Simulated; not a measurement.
# PrBi, a composed functional: a self-consistent calculation at fixed positions

Program: an electronic-structure code (development build), plane waves with its own PAW datasets. The cell matches entry 9008699 of the Crystallography Open Database, at 1.034 times its volume per atom.

## Input

Lengths are in Å, energies in eV and positions fractional. Keys for the starting density, mixing and convergence are left out.

```yaml
crystal:
  lattice:
    - [0.0, 3.260513, 3.260513]
    - [3.260513, 0.0, 3.260513]
    - [3.260513, 3.260513, 0.0]
  atoms:
    - { symbol: Pr, position: [0.0, 0.0, 0.0] }
    - { symbol: Bi, position: [0.5, 0.5, 0.5] }
kpoints:
  mp_grid: { grid: [3, 3, 3], shift: [0, 0, 0] }
magnetization:
  spin_polarized: false
scf:
  occupations: { method: fermi_dirac, width: 0.0573 }
hamiltonian:
  pseudopotentials: { kind: paw }
  xc:
    exchange: hjs_pbesol
    correlation: pbesol
    exx: { coeff: 0.349, omega: 0.205 }
basis:
  ecutwfc: 420
```

## Result

The hybrid ran on the mesh above. Its free energy and density were then corrected to a 5×5×5 mesh, by adding the change that a PBEsol run showed between the two meshes.

- Free energy: -19183.7373 eV per cell, -9591.8687 eV per atom (its zero depends on the PAW datasets)
- Valence electrons: 28
- k-points at the start of the run: 4
- Spin: not polarised

Electrons near each atom are the smooth valence density's integral over a sphere (radii in Å: Pr 1.40, Bi 1.40). The spheres may overlap, only waves up to 11 Å⁻¹ are summed, and the values aren't ionic charges.

| Atom | Electrons |
|---|---|
| Pr 1 | 10.25 |
| Bi 2 | 13.11 |

Long-wave Fourier components of the smooth valence density, as its integral over the cell times exp(-iG·r), in electrons:

| h k l | d, Å | Re | Im |
|---|---|---|---|
| 0 0 1 | 3.765 | -2.66 | 0.00 |
| 0 1 0 | 3.765 | -2.66 | 0.00 |
| 1 0 0 | 3.765 | -2.66 | 0.00 |
| 1 1 1 | 3.765 | -2.66 | 0.00 |
| 0 1 1 | 3.260 | 14.8 | 0.00 |
| 1 0 1 | 3.260 | 14.8 | 0.00 |
| 1 1 0 | 3.260 | 14.8 | 0.00 |
| 0 1 -1 | 2.305 | 9.03 | 0.00 |
| 1 0 -1 | 2.305 | 9.03 | 0.00 |
| 1 1 2 | 2.305 | 9.03 | 0.00 |
| 1 2 1 | 2.305 | 9.03 | 0.00 |
| 1 -1 0 | 2.305 | 9.03 | 0.00 |
| 2 1 1 | 2.305 | 9.03 | 0.00 |
| 0 1 2 | 1.966 | -1.78 | 0.00 |

A later search on this cell and these settings reached a lower state, so the state above isn't the ground state.
